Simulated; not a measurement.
# Ag2Ga2Se4, a composed functional: a self-consistent calculation at fixed positions

Program: an electronic-structure code (development build), plane waves with its own PAW datasets. The cell matches entry 1509351 of the Crystallography Open Database, at 1.043 times its volume per atom.

## Input

Lengths are in Å, energies in eV and positions fractional. Keys for the starting density, mixing and convergence are left out.

```yaml
crystal:
  lattice:
    - [-3.02874136, 3.02874136, 5.51694391]
    - [3.02874136, -3.02874136, 5.51694391]
    - [3.02874136, 3.02874136, -5.51694391]
  atoms:
    - { symbol: Ag, position: [0.0, 0.0, 0.0] }
    - { symbol: Ag, position: [0.75, 0.25, 0.5] }
    - { symbol: Ga, position: [0.5, 0.5, 0.0] }
    - { symbol: Ga, position: [0.25, 0.75, 0.5] }
    - { symbol: Se, position: [0.375, 0.395, 0.52] }
    - { symbol: Se, position: [0.605, 0.125, 0.98] }
    - { symbol: Se, position: [0.875, 0.855, 0.48] }
    - { symbol: Se, position: [0.145, 0.625, 0.02] }
kpoints:
  mp_grid: { grid: [4, 4, 4], shift: [0.0, 0.0, 0.0] }
magnetization:
  spin_polarized: false
scf:
  occupations: { method: fermi_dirac, width: 0.0271 }
  lower_state_search: "off"
hamiltonian:
  pseudopotentials: { kind: paw }
  xc: { exchange: r2scan, correlation: pbe }
basis:
  ecutwfc: 500
```

## Result

- Free energy: -44701.4363 eV per cell, -5587.6795 eV per atom (its zero depends on the PAW datasets)
- Energy extrapolated to zero smearing: -44701.4363 eV per cell
- Valence electrons: 128
- k-points at the start of the run: 13
- Spin: not polarised

Electrons near each atom are the smooth valence density's integral over a sphere (radii in Å: Ag 1.40, Ga 1.40, Se 1.40). The spheres may overlap, only waves up to 11 Å⁻¹ are summed, and the values aren't ionic charges.

| Atom | Electrons |
|---|---|
| Ag 1 | 18.10 |
| Ag 2 | 18.10 |
| Ga 3 | 11.98 |
| Ga 4 | 11.98 |
| Se 5 | 15.15 |
| Se 6 | 15.15 |
| Se 7 | 15.15 |
| Se 8 | 15.15 |

Long-wave Fourier components of the smooth valence density, as its integral over the cell times exp(-iG·r), in electrons:

| h k l | d, Å | Re | Im |
|---|---|---|---|
| 1 0 -1 | 5.310 | 2.81 | -2.81 |
| 0 1 0 | 5.310 | 2.81 | -2.81 |
| 0 1 -1 | 5.310 | 2.81 | 2.81 |
| 1 0 0 | 5.310 | 2.81 | 2.81 |
| 0 2 -1 | 3.383 | 46.5 | -46.5 |
| 1 1 -2 | 3.383 | 46.5 | 46.5 |
| 2 0 -1 | 3.383 | 46.5 | -46.5 |
| 1 1 0 | 3.383 | 46.5 | 46.5 |
| 1 2 -2 | 3.144 | 5.94 | -5.94 |
| 1 2 -1 | 3.144 | 5.94 | 5.94 |
| 2 1 -2 | 3.144 | 5.94 | 5.94 |
| 2 1 -1 | 3.144 | 5.94 | -5.94 |
| 1 -1 -1 | 3.029 | 0.49 | 0.00 |
| 1 -1 1 | 3.029 | 0.49 | 0.00 |

This state isn't known to be the ground state.
